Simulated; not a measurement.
# CoCl2, r2SCAN0: a self-consistent calculation at fixed positions

Program: an electronic-structure code (development build), plane waves with its own PAW datasets. The cell matches entry 1011293 of the Crystallography Open Database, at 1.042 times its volume per atom.

## Input

Lengths are in Å, energies in eV and positions fractional. Keys for the starting density, mixing and convergence are left out.

```yaml
crystal:
  lattice:
    - [6.24444762, 0.0, 0.0]
    - [5.21136661, 3.44017365, 0.0]
    - [5.21136661, 1.56497414, 3.06361115]
  atoms:
    - { symbol: Co, position: [0.0, 0.0, 0.0], spin: 3.0 }
    - { symbol: Cl, position: [0.25, 0.25, 0.25] }
    - { symbol: Cl, position: [0.75, 0.75, 0.75] }
kpoints:
  mp_grid: { grid: [4, 4, 4], shift: [0, 0, 0] }
magnetization:
  spin_polarized: true
scf:
  occupations: { method: fermi_dirac, width: 0.0396 }
hamiltonian:
  pseudopotentials: { kind: paw }
  xc: r2scan0
basis:
  ecutwfc: 500
```

## Result

The hybrid ran on the mesh above. Its free energy and density were then corrected to a 6×6×6 mesh, by adding the change that an r2SCAN run showed between the two meshes.

- Free energy: -7299.9075 eV per cell, -2433.3025 eV per atom (its zero depends on the PAW datasets)
- Valence electrons: 31
- k-points at the start of the run: 13
- Spin: collinear
- Total spin moment of the cell: about 3.0 μB

Electrons near each atom are the smooth valence density's integral over a sphere (radii in Å: Co 1.39, Cl 1.28). The spheres may overlap, only waves up to 11 Å⁻¹ are summed, and the values aren't ionic charges. The spin moments are the program's own, from other spheres that don't overlap.

| Atom | Electrons | Spin moment, μB |
|---|---|---|
| Co 1 | 15.79 | 2.77 |
| Cl 2 | 6.25 | 0.09 |
| Cl 3 | 6.25 | 0.09 |

Long-wave Fourier components of the smooth valence density, as its integral over the cell times exp(-iG·r), in electrons:

| h k l | d, Å | Re | Im |
|---|---|---|---|
| 1 1 1 | 5.890 | 15.3 | 0.00 |
| 0 1 0 | 3.064 | 12.5 | 0.00 |
| 1 0 0 | 3.064 | 12.5 | 0.00 |
| 0 0 1 | 3.064 | 12.5 | 0.00 |
| 2 2 2 | 2.945 | 5.49 | 0.00 |
| 0 1 1 | 2.934 | 5.45 | 0.00 |
| 1 0 1 | 2.934 | 5.45 | 0.00 |
| 1 1 0 | 2.934 | 5.45 | 0.00 |
| 1 1 2 | 2.543 | 16.6 | 0.00 |
| 1 2 1 | 2.543 | 16.6 | 0.00 |
| 2 1 1 | 2.543 | 16.6 | 0.00 |
| 1 2 2 | 2.335 | 10.7 | 0.00 |
| 2 1 2 | 2.335 | 10.7 | 0.00 |
| 2 2 1 | 2.335 | 10.7 | 0.00 |

This state isn't known to be the ground state.
